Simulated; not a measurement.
# Cl4Bi2Mo2S2, r2SCAN: a self-consistent calculation at fixed positions

Program: an electronic-structure code (development build), plane waves with its own PAW datasets. The cell is a known structure type with other elements put in, then strained and with its atoms displaced. It was generated, and needn't be a real material.

## Input

Lengths are in Å, energies in eV and positions fractional. Keys for the starting density, mixing and convergence are left out.

```yaml
crystal:
  lattice:
    - [3.933524, 0.072681, -0.004884]
    - [1.841276, -6.667514, 0.247138]
    - [0.010853, 0.321221, -8.927897]
  atoms:
    - { symbol: Cl, position: [0.35303, 0.310413, 0.438849] }
    - { symbol: Cl, position: [0.668151, 0.684972, 0.940101] }
    - { symbol: Cl, position: [0.66601, 0.680794, 0.561606] }
    - { symbol: Cl, position: [0.355906, 0.311037, 0.059929] }
    - { symbol: Bi, position: [0.289644, 0.412384, 0.75118] }
    - { symbol: Bi, position: [0.715598, 0.581959, 0.25081] }
    - { symbol: Mo, position: [0.999064, 0.000435, 0.502464] }
    - { symbol: Mo, position: [0.99596, 0.995329, 0.99849] }
    - { symbol: S, position: [0.921709, 0.165616, 0.75031] }
    - { symbol: S, position: [0.082136, 0.833447, 0.254336] }
kpoints:
  mp_grid: { grid: [5, 3, 2], shift: [0.5, 0.5, 0.5] }
magnetization:
  spin_polarized: false
scf:
  occupations: { method: fermi_dirac }
  lower_state_search: "off"
hamiltonian:
  pseudopotentials: { kind: paw }
  xc: r2scan
basis:
  ecutwfc: 500
```

## Result

- Free energy: -40903.1104 eV per cell, -4090.3110 eV per atom (its zero depends on the PAW datasets)
- Energy extrapolated to zero smearing: -40902.9479 eV per cell
- Valence electrons: 98
- k-points at the start of the run: 15
- Spin: not polarised

Electrons near each atom are the smooth valence density's integral over a sphere (radii in Å: Cl 1.28, Bi 1.40, Mo 1.40, S 1.32). The spheres may overlap, only waves up to 11 Å⁻¹ are summed, and the values aren't ionic charges.

| Atom | Electrons |
|---|---|
| Cl 1 | 6.19 |
| Cl 2 | 6.21 |
| Cl 3 | 6.19 |
| Cl 4 | 6.20 |
| Bi 5 | 12.70 |
| Bi 6 | 12.69 |
| Mo 7 | 12.38 |
| Mo 8 | 12.24 |
| S 9 | 5.53 |
| S 10 | 5.49 |

Long-wave Fourier components of the smooth valence density, as its integral over the cell times exp(-iG·r), in electrons:

| h k l | d, Å | Re | Im |
|---|---|---|---|
| 0 0 1 | 8.910 | -0.07 | 0.34 |
| 0 1 0 | 6.687 | -1.92 | -0.24 |
| 0 1 -1 | 5.546 | -12.4 | -0.12 |
| 0 1 1 | 5.170 | 12.0 | 0.59 |
| 0 0 2 | 4.455 | 5.68 | 0.37 |
| 0 1 -2 | 3.839 | 26.8 | 0.53 |
| 1 0 0 | 3.810 | 10.7 | 0.99 |
| 1 1 0 | 3.735 | 9.30 | 0.96 |
| 0 1 2 | 3.588 | 25.6 | 0.30 |
| 1 0 1 | 3.530 | 9.12 | 0.52 |
| 1 0 -1 | 3.477 | -9.27 | -0.13 |
| 1 1 -1 | 3.469 | 8.44 | 0.73 |
| 1 1 1 | 3.420 | -8.70 | 0.57 |
| 0 2 0 | 3.344 | 11.4 | 0.29 |

This state isn't known to be the ground state.
